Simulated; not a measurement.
# Se4F12, PBE: a self-consistent calculation at fixed positions

Program: an electronic-structure code (development build), plane waves with its own PAW datasets. The cell is a known structure type with other elements put in, at an estimated volume. It was generated, and needn't be a real material.

## Input

Lengths are in Å, energies in eV and positions fractional. Keys for the starting density, mixing and convergence are left out.

```yaml
crystal:
  lattice:
    - [8.670337, 0.0, 0.0]
    - [0.0, 5.986661, 0.0]
    - [0.0, 0.0, 4.443302]
  atoms:
    - { symbol: Se, position: [0.1582, 0.25, 0.379] }
    - { symbol: Se, position: [0.3418, 0.75, 0.879] }
    - { symbol: Se, position: [0.6582, 0.25, 0.121] }
    - { symbol: Se, position: [0.8418, 0.75, 0.621] }
    - { symbol: F, position: [0.0422, 0.25, 0.101] }
    - { symbol: F, position: [0.4578, 0.75, 0.601] }
    - { symbol: F, position: [0.5422, 0.25, 0.399] }
    - { symbol: F, position: [0.9578, 0.75, 0.899] }
    - { symbol: F, position: [0.1517, 0.5315, 0.3634] }
    - { symbol: F, position: [0.3483, 0.4685, 0.8634] }
    - { symbol: F, position: [0.6517, 0.9685, 0.1366] }
    - { symbol: F, position: [0.8483, 0.0315, 0.6366] }
    - { symbol: F, position: [0.8483, 0.4685, 0.6366] }
    - { symbol: F, position: [0.6517, 0.5315, 0.1366] }
    - { symbol: F, position: [0.3483, 0.0315, 0.8634] }
    - { symbol: F, position: [0.1517, 0.9685, 0.3634] }
kpoints:
  mp_grid: { grid: [2, 3, 4], shift: [0.0, 0.5, 0.0] }
magnetization:
  spin_polarized: false
scf:
  occupations: { method: fermi_dirac }
  lower_state_search: "off"
hamiltonian:
  pseudopotentials: { kind: paw }
  xc: pbe
basis:
  ecutwfc: 420
```

## Result

- Free energy: -31560.1057 eV per cell, -1972.5066 eV per atom (its zero depends on the PAW datasets)
- Energy extrapolated to zero smearing: -31559.9426 eV per cell
- Valence electrons: 148
- k-points at the start of the run: 12
- Spin: not polarised

Electrons near each atom are the smooth valence density's integral over a sphere (radii in Å: Se 1.40, F 0.96). The spheres may overlap, only waves up to 11 Å⁻¹ are summed, and the values aren't ionic charges.

| Atom | Electrons |
|---|---|
| Se 1 | 17.44 |
| Se 2 | 17.44 |
| Se 3 | 17.44 |
| Se 4 | 17.44 |
| F 5 | 6.87 |
| F 6 | 6.87 |
| F 7 | 6.87 |
| F 8 | 6.87 |
| F 9 | 6.81 |
| F 10 | 6.81 |
| F 11 | 6.81 |
| F 12 | 6.81 |
| F 13 | 6.81 |
| F 14 | 6.81 |
| F 15 | 6.81 |
| F 16 | 6.81 |

Long-wave Fourier components of the smooth valence density, as its integral over the cell times exp(-iG·r), in electrons:

| h k l | d, Å | Re | Im |
|---|---|---|---|
| 2 0 0 | 4.335 | -15.7 | 0.00 |
| 1 0 1 | 3.954 | -19.1 | 0.00 |
| 1 0 -1 | 3.954 | -19.1 | 0.00 |
| 0 1 1 | 3.568 | -38.8 | 0.00 |
| 0 1 -1 | 3.568 | 38.8 | 0.00 |
| 2 1 0 | 3.511 | -45.3 | 0.00 |
| 2 -1 0 | 3.511 | 45.3 | 0.00 |
| 1 1 1 | 3.300 | 18.0 | 0.00 |
| 1 1 -1 | 3.300 | 18.0 | 0.00 |
| 1 -1 1 | 3.300 | -18.0 | 0.00 |
| 1 -1 -1 | 3.300 | -18.0 | 0.00 |
| 2 0 1 | 3.103 | -65.1 | 0.00 |
| 2 0 -1 | 3.103 | 65.1 | 0.00 |
| 0 2 0 | 2.993 | -24.2 | 0.00 |

This state isn't known to be the ground state.
